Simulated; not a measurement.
# Ir4Sb12, PBE: a self-consistent calculation at fixed positions

Program: an electronic-structure code (development build), plane waves with its own PAW datasets. The cell is strained, with displaced atoms. It was generated, and needn't be a real material.

## Input

Lengths are in Å, energies in eV and positions fractional. Keys for the starting density, mixing and convergence are left out.

```yaml
crystal:
  lattice:
    - [-4.674506, 4.627825, 4.62741]
    - [4.61571, -4.662127, 4.602916]
    - [4.628626, 4.616246, -4.661712]
  atoms:
    - { symbol: Ir, position: [0.503534, 0.496498, 0.489307] }
    - { symbol: Ir, position: [0.999139, 0.000211, 0.498421] }
    - { symbol: Ir, position: [0.513307, 0.016434, 0.005541] }
    - { symbol: Ir, position: [0.995488, 0.483581, 0.996652] }
    - { symbol: Sb, position: [0.498067, 0.1508, 0.349107] }
    - { symbol: Sb, position: [0.805655, 0.148331, 0.646485] }
    - { symbol: Sb, position: [0.494444, 0.838876, 0.651976] }
    - { symbol: Sb, position: [0.180946, 0.838445, 0.331018] }
    - { symbol: Sb, position: [0.351882, 0.500187, 0.154416] }
    - { symbol: Sb, position: [0.668334, 0.823974, 0.161488] }
    - { symbol: Sb, position: [0.66804, 0.505826, 0.847144] }
    - { symbol: Sb, position: [0.353056, 0.186386, 0.856573] }
    - { symbol: Sb, position: [0.171753, 0.348802, 0.510997] }
    - { symbol: Sb, position: [0.152745, 0.649959, 0.813191] }
    - { symbol: Sb, position: [0.835468, 0.658858, 0.507726] }
    - { symbol: Sb, position: [0.841086, 0.342235, 0.186514] }
kpoints:
  mp_grid: { grid: [3, 3, 3], shift: [0.5, 0.0, 0.0] }
magnetization:
  spin_polarized: false
scf:
  occupations: { method: fermi_dirac }
  lower_state_search: "off"
hamiltonian:
  pseudopotentials: { kind: paw }
  xc: pbe
basis:
  ecutwfc: 420
```

## Result

- Free energy: -125559.1338 eV per cell, -7847.4459 eV per atom (its zero depends on the PAW datasets)
- Energy extrapolated to zero smearing: -125559.1305 eV per cell
- Valence electrons: 248
- k-points at the start of the run: 14
- Spin: not polarised

Electrons near each atom are the smooth valence density's integral over a sphere (radii in Å: Ir 1.40, Sb 1.40). The spheres may overlap, only waves up to 11 Å⁻¹ are summed, and the values aren't ionic charges.

| Atom | Electrons |
|---|---|
| Ir 1 | 16.31 |
| Ir 2 | 16.22 |
| Ir 3 | 16.29 |
| Ir 4 | 16.25 |
| Sb 5 | 13.24 |
| Sb 6 | 13.25 |
| Sb 7 | 13.18 |
| Sb 8 | 13.20 |
| Sb 9 | 13.23 |
| Sb 10 | 13.22 |
| Sb 11 | 13.18 |
| Sb 12 | 13.24 |
| Sb 13 | 13.20 |
| Sb 14 | 13.15 |
| Sb 15 | 13.26 |
| Sb 16 | 13.28 |

Long-wave Fourier components of the smooth valence density, as the integral over the cell of the density times exp(-iG·r), in electrons:

| h k l | d, Å | Re | Im |
|---|---|---|---|
| 1 0 -1 | 6.573 | -14.2 | -1.47 |
| 1 -1 0 | 6.569 | -15.3 | -0.56 |
| 0 1 -1 | 6.556 | -16.0 | -1.03 |
| 1 0 0 | 6.507 | -17.2 | 3.76 |
| 0 0 1 | 6.504 | -15.5 | -1.72 |
| 0 1 0 | 6.490 | -15.5 | -2.30 |
| 1 -1 1 | 4.622 | -44.5 | -2.76 |
| 1 -1 -1 | 4.622 | -43.6 | -0.07 |
| 1 1 -1 | 4.615 | -43.7 | 3.35 |
| 2 -1 -1 | 3.797 | -13.6 | -3.93 |
| 1 1 -2 | 3.789 | -14.7 | 0.94 |
| 1 -2 1 | 3.787 | -10.7 | -2.27 |
| 2 -1 0 | 3.784 | -11.8 | 0.73 |
| 2 0 -1 | 3.783 | -11.2 | 0.85 |

This state isn't known to be the ground state.
